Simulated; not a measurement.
# S4N4H4Ca2, r2SCAN: a self-consistent calculation at fixed positions

Program: an electronic-structure code (development build), plane waves with its own PAW datasets. The cell is a known structure type with other elements put in, at an estimated volume. It was generated, and needn't be a real material.

## Input

Lengths are in Å, energies in eV and positions fractional. Keys for the starting density, mixing and convergence are left out.

```yaml
crystal:
  lattice:
    - [4.852169, 3.24117, 0.0]
    - [4.852169, -3.24117, 0.0]
    - [0.113673, 0.0, -7.942371]
  atoms:
    - { symbol: S, position: [0.7378, 0.8571, 0.32446] }
    - { symbol: S, position: [0.1429, 0.2622, 0.17554] }
    - { symbol: S, position: [0.2622, 0.1429, 0.67554] }
    - { symbol: S, position: [0.8571, 0.7378, 0.82446] }
    - { symbol: "N", position: [0.7714, 0.3418, 0.5504] }
    - { symbol: "N", position: [0.6582, 0.2286, 0.9496] }
    - { symbol: "N", position: [0.2286, 0.6582, 0.4496] }
    - { symbol: "N", position: [0.3418, 0.7714, 0.0504] }
    - { symbol: H, position: [0.9764, 0.256, 0.6015] }
    - { symbol: H, position: [0.744, 0.0236, 0.8985] }
    - { symbol: H, position: [0.0236, 0.744, 0.3985] }
    - { symbol: H, position: [0.256, 0.9764, 0.1015] }
    - { symbol: Ca, position: [0.59235, 0.40765, 0.25] }
    - { symbol: Ca, position: [0.40765, 0.59235, 0.75] }
kpoints:
  mp_grid: { grid: [4, 4, 3], shift: [0.0, 0.0, 0.0] }
magnetization:
  spin_polarized: false
scf:
  occupations: { method: fermi_dirac }
  lower_state_search: "off"
hamiltonian:
  pseudopotentials: { kind: paw }
  xc: r2scan
basis:
  ecutwfc: 500
```

## Result

- Free energy: -8855.8616 eV per cell, -632.5615 eV per atom (its zero depends on the PAW datasets)
- Energy extrapolated to zero smearing: -8855.5211 eV per cell
- Valence electrons: 68
- k-points at the start of the run: 17
- Spin: not polarised

Electrons near each atom are the smooth valence density's integral over a sphere (radii in Å: S 1.32, N 1.02, H 0.66, Ca 1.40). The spheres may overlap, only waves up to 11 Å⁻¹ are summed, and the values aren't ionic charges.

| Atom | Electrons |
|---|---|
| S 1 | 4.97 |
| S 2 | 4.97 |
| S 3 | 4.97 |
| S 4 | 4.97 |
| N 5 | 4.48 |
| N 6 | 4.48 |
| N 7 | 4.48 |
| N 8 | 4.48 |
| H 9 | 0.78 |
| H 10 | 0.78 |
| H 11 | 0.78 |
| H 12 | 0.78 |
| Ca 13 | 8.34 |
| Ca 14 | 8.34 |

Long-wave Fourier components of the smooth valence density, as its integral over the cell times exp(-iG·r), in electrons:

| h k l | d, Å | Re | Im |
|---|---|---|---|
| 0 1 0 | 5.390 | -10.3 | 0.00 |
| 1 0 0 | 5.390 | -10.3 | 0.00 |
| 1 1 0 | 4.852 | 14.2 | 0.00 |
| 0 1 1 | 4.477 | 0.30 | 0.00 |
| 1 0 1 | 4.477 | -0.30 | 0.00 |
| 0 1 -1 | 4.444 | 7.71 | 0.00 |
| 1 0 -1 | 4.444 | -7.71 | 0.00 |
| 0 0 2 | 3.971 | -8.60 | 0.00 |
| 1 -1 0 | 3.241 | 0.02 | 0.00 |
| 0 1 2 | 3.209 | -2.39 | 0.00 |
| 1 0 2 | 3.209 | -2.39 | 0.00 |
| 0 1 -2 | 3.185 | 14.2 | 0.00 |
| 1 0 -2 | 3.185 | 14.2 | 0.00 |
| 1 1 2 | 3.095 | -10.0 | 0.00 |

This state isn't known to be the ground state.
